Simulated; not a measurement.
# Li3LaBi2Ca2H2Br2, r2SCAN: a self-consistent calculation at fixed positions

Program: an electronic-structure code (development build), plane waves with its own PAW datasets. The cell is a stack of two films. It was generated, and needn't be a real material.

## Input

Lengths are in Å, energies in eV and positions fractional. Keys for the starting density, mixing and convergence are left out.

```yaml
crystal:
  lattice:
    - [8.340929, -0.060812, 0.034816]
    - [-0.586888, -4.319425, -0.003176]
    - [0.034379, 0.001184, 8.593071]
  atoms:
    - { symbol: Li, position: [0.358752, 0.962255, 0.370911] }
    - { symbol: Li, position: [0.072971, 0.302924, 0.383355] }
    - { symbol: Li, position: [0.340919, 0.397116, 0.159011] }
    - { symbol: La, position: [0.696427, 0.616467, 0.391498] }
    - { symbol: Bi, position: [0.070862, 0.75985, 0.195609] }
    - { symbol: Bi, position: [0.586339, 0.077467, 0.085834] }
    - { symbol: Ca, position: [0.410846, 0.869328, 0.657927] }
    - { symbol: Ca, position: [0.129209, 0.376504, 0.846054] }
    - { symbol: H, position: [0.264186, 0.298825, 0.636161] }
    - { symbol: H, position: [0.258157, 0.860506, 0.848459] }
    - { symbol: Br, position: [0.937573, 0.83008, 0.677757] }
    - { symbol: Br, position: [0.585562, 0.333665, 0.848805] }
kpoints:
  mp_grid: { grid: [2, 4, 2], shift: [0.0, 0.5, 0.5] }
magnetization:
  spin_polarized: false
scf:
  occupations: { method: fermi_dirac }
  lower_state_search: "off"
hamiltonian:
  pseudopotentials: { kind: paw }
  xc: r2scan
basis:
  ecutwfc: 500
```

## Result

- Free energy: -40967.6519 eV per cell, -3413.9710 eV per atom (its zero depends on the PAW datasets)
- Energy extrapolated to zero smearing: -40967.5942 eV per cell
- Valence electrons: 86
- k-points at the start of the run: 8
- Spin: not polarised

Electrons near each atom are the smooth valence density's integral over a sphere (radii in Å: Li 1.40, La 1.40, Bi 1.40, Ca 1.40, H 0.66, Br 1.40). The spheres may overlap, only waves up to 11 Å⁻¹ are summed, and the values aren't ionic charges.

| Atom | Electrons |
|---|---|
| Li 1 | 2.66 |
| Li 2 | 2.61 |
| Li 3 | 2.64 |
| La 4 | 8.10 |
| Bi 5 | 12.96 |
| Bi 6 | 13.07 |
| Ca 7 | 8.46 |
| Ca 8 | 8.34 |
| H 9 | 0.64 |
| H 10 | 0.67 |
| Br 11 | 6.11 |
| Br 12 | 6.32 |

Long-wave Fourier components of the smooth valence density, as its integral over the cell times exp(-iG·r), in electrons:

| h k l | d, Å | Re | Im |
|---|---|---|---|
| 0 0 1 | 8.593 | 7.72 | -4.96 |
| 1 0 0 | 8.273 | -4.27 | -3.34 |
| 1 0 1 | 5.984 | 2.34 | -4.56 |
| 1 0 -1 | 5.936 | -7.51 | 1.92 |
| 0 1 0 | 4.324 | 5.39 | 7.47 |
| 0 0 2 | 4.296 | -13.3 | -7.06 |
| 2 0 0 | 4.136 | 12.9 | -20.0 |
| 1 -1 0 | 4.050 | -11.6 | -9.30 |
| 0 1 -1 | 3.863 | -4.31 | -9.25 |
| 0 1 1 | 3.862 | 9.16 | -12.7 |
| 1 0 2 | 3.825 | -13.2 | 14.2 |
| 1 0 -2 | 3.800 | -9.38 | 4.85 |
| 2 0 1 | 3.739 | -5.27 | -17.2 |
| 2 0 -1 | 3.715 | 17.3 | -15.8 |

This state isn't known to be the ground state.
